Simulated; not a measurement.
# SnNi3N, PBE +U with spin-orbit coupling: a self-consistent calculation at fixed positions

Program: an electronic-structure code (development build), plane waves with its own PAW datasets. The cell is a known structure type with other elements put in, at an estimated volume. It was generated, and needn't be a real material.

## Input

Lengths are in Å, energies in eV and positions fractional. Keys for the starting density, mixing and convergence are left out.

```yaml
crystal:
  lattice:
    - [3.971108, 0.0, 0.0]
    - [0.0, 3.971108, 0.0]
    - [0.0, 0.0, 3.971108]
  atoms:
    - { symbol: Sn, position: [0.0, 0.0, 0.0] }
    - { symbol: Ni, position: [0.0, 0.5, 0.5], spin: 2, spin_axis: [0.0, 0.0, 1.0] }
    - { symbol: Ni, position: [0.5, 0.0, 0.5], spin: 2, spin_axis: [0.0, 0.0, 1.0] }
    - { symbol: Ni, position: [0.5, 0.5, 0.0], spin: 2, spin_axis: [0.0, 0.0, 1.0] }
    - { symbol: "N", position: [0.5, 0.5, 0.5] }
kpoints:
  mp_grid: { grid: [5, 5, 5], shift: [0.0, 0.0, 0.0] }
magnetization:
  noncollinear: true
  spin_orbit: true
scf:
  occupations: { method: fermi_dirac }
hamiltonian:
  pseudopotentials: { kind: paw_fr }
  xc: pbe
  hubbard:
    projectors: all-electron-ortho-atomic
    sites: [{ species: Ni, l: d, u_eff: 3.49 }]
basis:
  ecutwfc: 420
```

## Result

- Free energy: -23925.6520 eV per cell, -4785.1304 eV per atom (its zero depends on the PAW datasets)
- Energy extrapolated to zero smearing: -23925.5961 eV per cell
- Valence electrons: 73
- k-points at the start of the run: 18
- Spin: spinor wavefunctions, with every site's spin moment under 0.01 μB

Electrons near each atom are the smooth valence density's integral over a sphere (radii in Å: Sn 1.40, Ni 1.38, N 1.02). The spheres may overlap, only waves up to 11 Å⁻¹ are summed, and the values aren't ionic charges.

| Atom | Electrons |
|---|---|
| Sn 1 | 12.26 |
| Ni 2 | 17.86 |
| Ni 3 | 17.86 |
| Ni 4 | 17.86 |
| N 5 | 4.89 |

Eigenvalues of the Hubbard occupation matrices (spin and orbital together):

- Ni 2 3d: 0.67 0.67 0.90 0.90 0.95 0.95 0.96 0.96 0.96 0.96
- Ni 3 3d: 0.67 0.67 0.90 0.90 0.95 0.95 0.96 0.96 0.96 0.96
- Ni 4 3d: 0.67 0.67 0.90 0.90 0.95 0.95 0.96 0.96 0.96 0.96

Long-wave Fourier components of the smooth valence density, as its integral over the cell times exp(-iG·r), in electrons:

| h k l | d, Å | Re | Im |
|---|---|---|---|
| 0 0 1 | 3.971 | -9.22 | 0.00 |
| 0 1 0 | 3.971 | -9.22 | 0.00 |
| 1 0 0 | 3.971 | -9.22 | 0.00 |
| 0 1 1 | 2.808 | -2.47 | 0.00 |
| 0 1 -1 | 2.808 | -2.47 | 0.00 |
| 1 0 1 | 2.808 | -2.47 | 0.00 |
| 1 0 -1 | 2.808 | -2.47 | 0.00 |
| 1 1 0 | 2.808 | -2.47 | 0.00 |
| 1 -1 0 | 2.808 | -2.47 | 0.00 |
| 1 1 1 | 2.293 | 38.7 | 0.00 |
| 1 1 -1 | 2.293 | 38.7 | 0.00 |
| 1 -1 1 | 2.293 | 38.7 | 0.00 |
| 1 -1 -1 | 2.293 | 38.7 | 0.00 |
| 0 0 2 | 1.986 | 38.6 | 0.00 |

This state isn't known to be the ground state.
